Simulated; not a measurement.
# Au4K2, r2SCAN: a self-consistent calculation at fixed positions

Program: an electronic-structure code (development build), plane waves with its own PAW datasets. The cell is a known structure type with other elements put in, at an estimated volume, with no exact symmetry. It was generated, and needn't be a real material.

## Input

Lengths are in Å, energies in eV and positions fractional. Keys for the starting density, mixing and convergence are left out.

```yaml
crystal:
  lattice:
    - [0.02182701, 4.77539077, 0.00424473]
    - [3.74668341, -2.36695724, 4.0501092]
    - [3.7869195, 2.40121982, -4.0671115]
  atoms:
    - { symbol: Au, position: [0.267753, 0.303893, 0.075122] }
    - { symbol: Au, position: [0.364972, 0.852522, 0.690916] }
    - { symbol: Au, position: [0.676351, 0.067521, 0.243923] }
    - { symbol: Au, position: [0.638232, 0.728033, 0.962784] }
    - { symbol: K, position: [0.912142, 0.694406, 0.336111] }
    - { symbol: K, position: [0.012936, 0.311166, 0.696429] }
kpoints:
  mp_grid: { grid: [5, 3, 3], shift: [0.5, 0.0, 0.5] }
magnetization:
  spin_polarized: false
scf:
  occupations: { method: fermi_dirac }
  lower_state_search: "off"
hamiltonian:
  pseudopotentials: { kind: paw }
  xc: r2scan
basis:
  ecutwfc: 500
```

## Result

- Free energy: -55738.8946 eV per cell, -9289.8158 eV per atom (its zero depends on the PAW datasets)
- Energy extrapolated to zero smearing: -55738.8785 eV per cell
- Valence electrons: 94
- k-points at the start of the run: 23
- Spin: not polarised

Electrons near each atom are the smooth valence density's integral over a sphere (radii in Å: Au 1.40, K 1.40). The spheres may overlap, only waves up to 11 Å⁻¹ are summed, and the values aren't ionic charges.

| Atom | Electrons |
|---|---|
| Au 1 | 17.98 |
| Au 2 | 17.84 |
| Au 3 | 18.10 |
| Au 4 | 18.10 |
| K 5 | 7.93 |
| K 6 | 7.90 |

Long-wave Fourier components of the smooth valence density, as its integral over the cell times exp(-iG·r), in electrons:

| h k l | d, Å | Re | Im |
|---|---|---|---|
| 0 0 1 | 5.536 | 19.1 | -4.11 |
| 0 1 0 | 5.511 | 11.8 | 7.25 |
| 1 0 0 | 4.120 | -15.5 | 1.51 |
| 1 -1 1 | 4.113 | 26.3 | 2.85 |
| 0 1 -1 | 4.061 | 8.67 | -0.12 |
| 1 0 1 | 4.050 | 5.18 | -1.77 |
| 1 -1 0 | 4.017 | 0.04 | 21.1 |
| 0 1 1 | 3.767 | -21.9 | -7.21 |
| 1 -1 2 | 2.869 | 40.1 | 3.19 |
| 1 1 0 | 2.866 | -21.7 | -4.58 |
| 1 0 -1 | 2.861 | -22.7 | 2.72 |
| 1 -2 1 | 2.850 | 8.73 | 5.38 |
| 1 0 2 | 2.792 | -22.2 | 0.20 |
| 1 1 1 | 2.788 | 17.4 | 6.98 |

This state isn't known to be the ground state.
